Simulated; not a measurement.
# Ir4O8, r2SCAN: a self-consistent calculation at fixed positions

Program: an electronic-structure code (development build), plane waves with its own PAW datasets. The cell is a slab in vacuum. It was generated, and needn't be a real material.

## Input

Lengths are in Å, energies in eV and positions fractional. Keys for the starting density, mixing and convergence are left out.

```yaml
crystal:
  lattice:
    - [3.183258, 0.0, 0.0]
    - [0.01272, -4.523696, 0.0]
    - [0.0, 0.0, 21.141983]
  atoms:
    - { symbol: Ir, position: [0.015053, 0.013749, 0.018029] }
    - { symbol: Ir, position: [0.088727, 0.026109, 0.232402] }
    - { symbol: Ir, position: [0.447604, 0.469903, 0.113468] }
    - { symbol: Ir, position: [0.476209, 0.492291, 0.340976] }
    - { symbol: O, position: [0.998819, 0.332183, 0.072435] }
    - { symbol: O, position: [0.974116, 0.295029, 0.308015] }
    - { symbol: O, position: [0.436951, 0.830004, 0.069857] }
    - { symbol: O, position: [0.573118, 0.786486, 0.28832] }
    - { symbol: O, position: [0.000277, 0.644596, 0.163842] }
    - { symbol: O, position: [0.000904, 0.672335, 0.389226] }
    - { symbol: O, position: [0.456959, 0.197884, 0.19167] }
    - { symbol: O, position: [0.539914, 0.189187, 0.40357] }
kpoints:
  mp_grid: { grid: [6, 4, 1], shift: [0.0, 0.5, 0.0] }
magnetization:
  spin_polarized: false
scf:
  occupations: { method: fermi_dirac }
  lower_state_search: "off"
hamiltonian:
  pseudopotentials: { kind: paw }
  xc: r2scan
basis:
  ecutwfc: 500
```

## Result

- Free energy: -52321.5685 eV per cell, -4360.1307 eV per atom (its zero depends on the PAW datasets)
- Energy extrapolated to zero smearing: -52321.4422 eV per cell
- Valence electrons: 116
- k-points at the start of the run: 12
- Spin: not polarised

Electrons near each atom are the smooth valence density's integral over a sphere (radii in Å: Ir 1.40, O 0.95). The spheres may overlap, only waves up to 11 Å⁻¹ are summed, and the values aren't ionic charges.

| Atom | Electrons |
|---|---|
| Ir 1 | 16.10 |
| Ir 2 | 16.53 |
| Ir 3 | 16.83 |
| Ir 4 | 16.87 |
| O 5 | 5.97 |
| O 6 | 5.79 |
| O 7 | 5.76 |
| O 8 | 5.77 |
| O 9 | 5.67 |
| O 10 | 5.51 |
| O 11 | 5.95 |
| O 12 | 5.40 |

Long-wave Fourier components of the smooth valence density, as its integral over the cell times exp(-iG·r), in electrons:

| h k l | d, Å | Re | Im |
|---|---|---|---|
| 0 0 1 | 21.142 | 25.0 | -78.0 |
| 0 0 2 | 10.571 | -10.5 | -8.84 |
| 0 0 3 | 7.047 | 20.8 | -18.1 |
| 0 0 4 | 5.285 | -7.55 | -19.5 |
| 0 1 0 | 4.524 | -2.04 | -7.27 |
| 0 1 1 | 4.424 | 6.11 | 5.36 |
| 0 1 -1 | 4.424 | 15.9 | -8.29 |
| 0 0 5 | 4.228 | 3.32 | -1.97 |
| 0 1 2 | 4.159 | 3.13 | -2.76 |
| 0 1 -2 | 4.159 | 5.38 | 4.72 |
| 0 1 3 | 3.807 | 2.65 | 20.4 |
| 0 1 -3 | 3.807 | 2.83 | -19.1 |
| 0 0 6 | 3.524 | 0.40 | -12.3 |
| 0 1 4 | 3.437 | 41.7 | 9.85 |

This state isn't known to be the ground state.
